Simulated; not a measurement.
# C2AsSSnNH8, a composed functional: a self-consistent calculation at fixed positions

Program: an electronic-structure code (development build), plane waves with its own PAW datasets. The system is an isolated atom, molecule or cluster in a periodic box.

## Input

Lengths are in Å, energies in eV and positions fractional. Keys for the starting density, mixing and convergence are left out.

```yaml
crystal:
  lattice:
    - [14.344737, 0.0, 0.0]
    - [0.0, 11.372106, 0.0]
    - [0.0, 0.0, 13.377594]
  atoms:
    - { symbol: C, position: [0.564030051, 0.498551802, 0.459009654] }
    - { symbol: As, position: [0.640856842, 0.404749563, 0.408239347] }
    - { symbol: S, position: [0.609768265, 0.600801506, 0.55631134] }
    - { symbol: Sn, position: [0.425751882, 0.526953182, 0.403307373] }
    - { symbol: C, position: [0.331768167, 0.428082101, 0.4993358] }
    - { symbol: "N", position: [0.616606921, 0.489411349, 0.651808467] }
    - { symbol: H, position: [0.736206656, 0.389937175, 0.444166826] }
    - { symbol: H, position: [0.397269966, 0.667251951, 0.40157208] }
    - { symbol: H, position: [0.419997547, 0.472248024, 0.282864482] }
    - { symbol: H, position: [0.263793344, 0.427888876, 0.463244514] }
    - { symbol: H, position: [0.357623383, 0.332748049, 0.497929998] }
    - { symbol: H, position: [0.329283672, 0.468032411, 0.568954937] }
    - { symbol: H, position: [0.607889387, 0.533222128, 0.717135518] }
    - { symbol: H, position: [0.559935251, 0.438242866, 0.638601937] }
kpoints:
  mp_grid: { grid: [1, 1, 1], shift: [0.0, 0.0, 0.0] }
magnetization:
  spin_polarized: false
scf:
  occupations: { method: fermi_dirac, width: 0.0695 }
  lower_state_search: "off"
hamiltonian:
  pseudopotentials: { kind: paw }
  xc: { exchange: r2scan, correlation: pbe }
basis:
  ecutwfc: 500
```

## Result

- Free energy: -12820.7448 eV per cell, -915.7675 eV per atom (its zero depends on the PAW datasets)
- Energy extrapolated to zero smearing: -12820.7448 eV per cell
- Valence electrons: 56
- k-points at the start of the run: 1
- Spin: not polarised

Electrons near each atom are the smooth valence density's integral over a sphere (radii in Å: C 1.06, As 1.40, S 1.32, Sn 1.40, N 1.02, H 0.66). The spheres may overlap, only waves up to 11 Å⁻¹ are summed, and the values aren't ionic charges.

| Atom | Electrons |
|---|---|
| C 1 | 4.11 |
| As 2 | 14.73 |
| S 3 | 5.62 |
| Sn 4 | 12.59 |
| C 5 | 4.43 |
| N 6 | 5.33 |
| H 7 | 0.74 |
| H 8 | 0.70 |
| H 9 | 0.66 |
| H 10 | 0.88 |
| H 11 | 0.81 |
| H 12 | 0.94 |
| H 13 | 0.98 |
| H 14 | 0.97 |

Long-wave Fourier components of the smooth valence density, as its integral over the cell times exp(-iG·r), in electrons:

| h k l | d, Å | Re | Im |
|---|---|---|---|
| 1 0 0 | 14.345 | -39.6 | 8.73 |
| 0 0 1 | 13.378 | -44.8 | -10.7 |
| 0 1 0 | 11.372 | -48.1 | -6.19 |
| 1 0 1 | 9.783 | 29.3 | 1.92 |
| 1 0 -1 | 9.783 | 33.3 | -14.1 |
| 1 1 0 | 8.912 | 38.2 | -4.67 |
| 1 -1 0 | 8.912 | 30.7 | -8.83 |
| 0 1 1 | 8.665 | 34.4 | 14.1 |
| 0 1 -1 | 8.665 | 42.1 | -3.74 |
| 1 1 1 | 7.417 | -25.0 | -8.65 |
| 1 1 -1 | 7.417 | -34.0 | 14.5 |
| 1 -1 1 | 7.417 | -24.0 | 4.04 |
| 1 -1 -1 | 7.417 | -25.0 | 8.25 |
| 2 0 0 | 7.172 | 5.82 | -10.9 |

This state isn't known to be the ground state.
